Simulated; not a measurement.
# AlS2Li, PBE: a self-consistent calculation at fixed positions

Program: an electronic-structure code (development build), plane waves with its own PAW datasets. The cell is a known structure type with other elements put in, at an estimated volume. It was generated, and needn't be a real material.

## Input

Lengths are in Å, energies in eV and positions fractional. Keys for the starting density, mixing and convergence are left out.

```yaml
crystal:
  lattice:
    - [1.757295, 3.04372, 0.0]
    - [-1.757295, 3.04372, 0.0]
    - [0.0, 0.0, 6.122058]
  atoms:
    - { symbol: Al, position: [0.0, 0.0, 0.0] }
    - { symbol: S, position: [0.3333, 0.3334, 0.2247] }
    - { symbol: S, position: [0.6667, 0.6666, 0.7753] }
    - { symbol: Li, position: [0.0, 0.0, 0.5] }
kpoints:
  mp_grid: { grid: [6, 6, 3], shift: [0.0, 0.0, 0.0] }
magnetization:
  spin_polarized: false
scf:
  occupations: { method: gaussian, width: 0.2388 }
  lower_state_search: "off"
hamiltonian:
  pseudopotentials: { kind: paw }
  xc: pbe
basis:
  ecutwfc: 420
```

## Result

- Free energy: -2551.2267 eV per cell, -637.8067 eV per atom (its zero depends on the PAW datasets)
- Energy extrapolated to zero smearing: -2551.2267 eV per cell
- Valence electrons: 18
- k-points at the start of the run: 34
- Spin: not polarised

Electrons near each atom are the smooth valence density's integral over a sphere (radii in Å: Al 1.40, S 1.32, Li 1.40). The spheres may overlap, only waves up to 11 Å⁻¹ are summed, and the values aren't ionic charges.

| Atom | Electrons |
|---|---|
| Al 1 | 2.22 |
| S 2 | 5.46 |
| S 3 | 5.46 |
| Li 4 | 2.68 |

Long-wave Fourier components of the smooth valence density, as the integral over the cell of the density times exp(-iG·r), in electrons:

| h k l | d, Å | Re | Im |
|---|---|---|---|
| 0 0 1 | 6.122 | 1.02 | 0.00 |
| 0 0 2 | 3.061 | -2.92 | 0.00 |
| 0 1 0 | 3.044 | -0.42 | 0.00 |
| 1 1 0 | 3.044 | -0.42 | 0.00 |
| 1 0 0 | 3.044 | -0.42 | 0.00 |
| 0 1 1 | 2.725 | -5.65 | 0.00 |
| 0 1 -1 | 2.725 | 1.96 | 0.00 |
| 1 1 1 | 2.725 | 1.96 | 0.00 |
| 1 1 -1 | 2.725 | -5.65 | 0.00 |
| 1 0 1 | 2.725 | -5.65 | 0.00 |
| 1 0 -1 | 2.725 | 1.96 | 0.00 |
| 0 1 2 | 2.158 | 1.84 | 0.00 |
| 0 1 -2 | 2.158 | 3.15 | 0.00 |
| 1 0 2 | 2.158 | 1.84 | 0.00 |

This state isn't known to be the ground state.
